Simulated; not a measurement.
# O2Pd2K2NiF4, r2SCAN: a self-consistent calculation at fixed positions

Program: an electronic-structure code (development build), plane waves with its own PAW datasets. The cell is a stack of two films. It was generated, and needn't be a real material.

## Input

Lengths are in Å, energies in eV and positions fractional. Keys for the starting density, mixing and convergence are left out.

```yaml
crystal:
  lattice:
    - [4.896735, -0.040974, 0.042529]
    - [-0.02847, 3.42897, -0.053959]
    - [0.081157, -0.14819, 9.416541]
  atoms:
    - { symbol: O, position: [0.896755, 0.591879, 0.061903], spin: 0.0 }
    - { symbol: O, position: [0.515992, 0.636307, 0.215106], spin: 0.0 }
    - { symbol: Pd, position: [0.215804, 0.597125, 0.134258], spin: 1.0 }
    - { symbol: Pd, position: [0.686474, 0.132747, 0.129775], spin: 1.0 }
    - { symbol: K, position: [0.280617, 0.755128, 0.602988], spin: 0.0 }
    - { symbol: K, position: [0.767035, 0.1716, 0.857544], spin: 0.0 }
    - { symbol: Ni, position: [0.761497, 0.245027, 0.420991], spin: 2.0 }
    - { symbol: F, position: [0.253242, 0.198066, 0.422354], spin: 0.0 }
    - { symbol: F, position: [0.751155, 0.751405, 0.424189], spin: 0.0 }
    - { symbol: F, position: [0.215249, 0.719436, 0.842736], spin: 0.0 }
    - { symbol: F, position: [0.749383, 0.225998, 0.614898], spin: 0.0 }
kpoints:
  mp_grid: { grid: [4, 5, 2], shift: [0.0, 0.0, 0.0] }
magnetization:
  spin_polarized: true
scf:
  occupations: { method: fermi_dirac, width: 0.0155 }
hamiltonian:
  pseudopotentials: { kind: paw }
  xc: r2scan
basis:
  ecutwfc: 500
```

## Result

- Free energy: -27274.6985 eV per cell, -2479.5180 eV per atom (its zero depends on the PAW datasets)
- Energy extrapolated to zero smearing: -27274.6974 eV per cell
- Valence electrons: 112
- k-points at the start of the run: 22
- Spin: collinear
- Total spin moment of the cell: about 1.8 μB

Electrons near each atom are the smooth valence density's integral over a sphere (radii in Å: O 0.95, Pd 1.40, K 1.40, Ni 1.38, F 0.96). The spheres may overlap, only waves up to 11 Å⁻¹ are summed, and the values aren't ionic charges. The spin moments are the program's own, from other spheres that don't overlap.

| Atom | Electrons | Spin moment, μB |
|---|---|---|
| O 1 | 5.85 | -0.05 |
| O 2 | 5.86 | -0.06 |
| Pd 3 | 18.53 | -0.10 |
| Pd 4 | 17.53 | 0.07 |
| K 5 | 7.97 | 0.00 |
| K 6 | 7.97 | 0.00 |
| Ni 7 | 18.59 | 1.49 |
| F 8 | 6.69 | 0.07 |
| F 9 | 6.95 | 0.04 |
| F 10 | 6.70 | 0.01 |
| F 11 | 6.78 | 0.08 |

Long-wave Fourier components of the smooth valence density, as its integral over the cell times exp(-iG·r), in electrons:

| h k l | d, Å | Re | Im |
|---|---|---|---|
| 0 0 1 | 9.412 | -0.50 | -25.8 |
| 1 0 0 | 4.896 | -1.81 | 18.6 |
| 0 0 2 | 4.706 | 10.9 | -12.0 |
| 1 0 1 | 4.374 | 10.2 | -3.83 |
| 1 0 -1 | 4.314 | -5.63 | -15.2 |
| 0 1 0 | 3.427 | -3.89 | -9.20 |
| 1 0 2 | 3.422 | -3.13 | 15.6 |
| 1 0 -2 | 3.364 | 15.9 | 5.19 |
| 0 1 -1 | 3.253 | -2.92 | 6.93 |
| 0 1 1 | 3.189 | -11.1 | 19.8 |
| 0 0 3 | 3.137 | -27.6 | -26.9 |
| 1 -1 0 | 2.829 | -38.9 | 13.7 |
| 0 1 -2 | 2.813 | -8.51 | -16.1 |
| 1 1 0 | 2.787 | 28.7 | 17.9 |

This state isn't known to be the ground state.
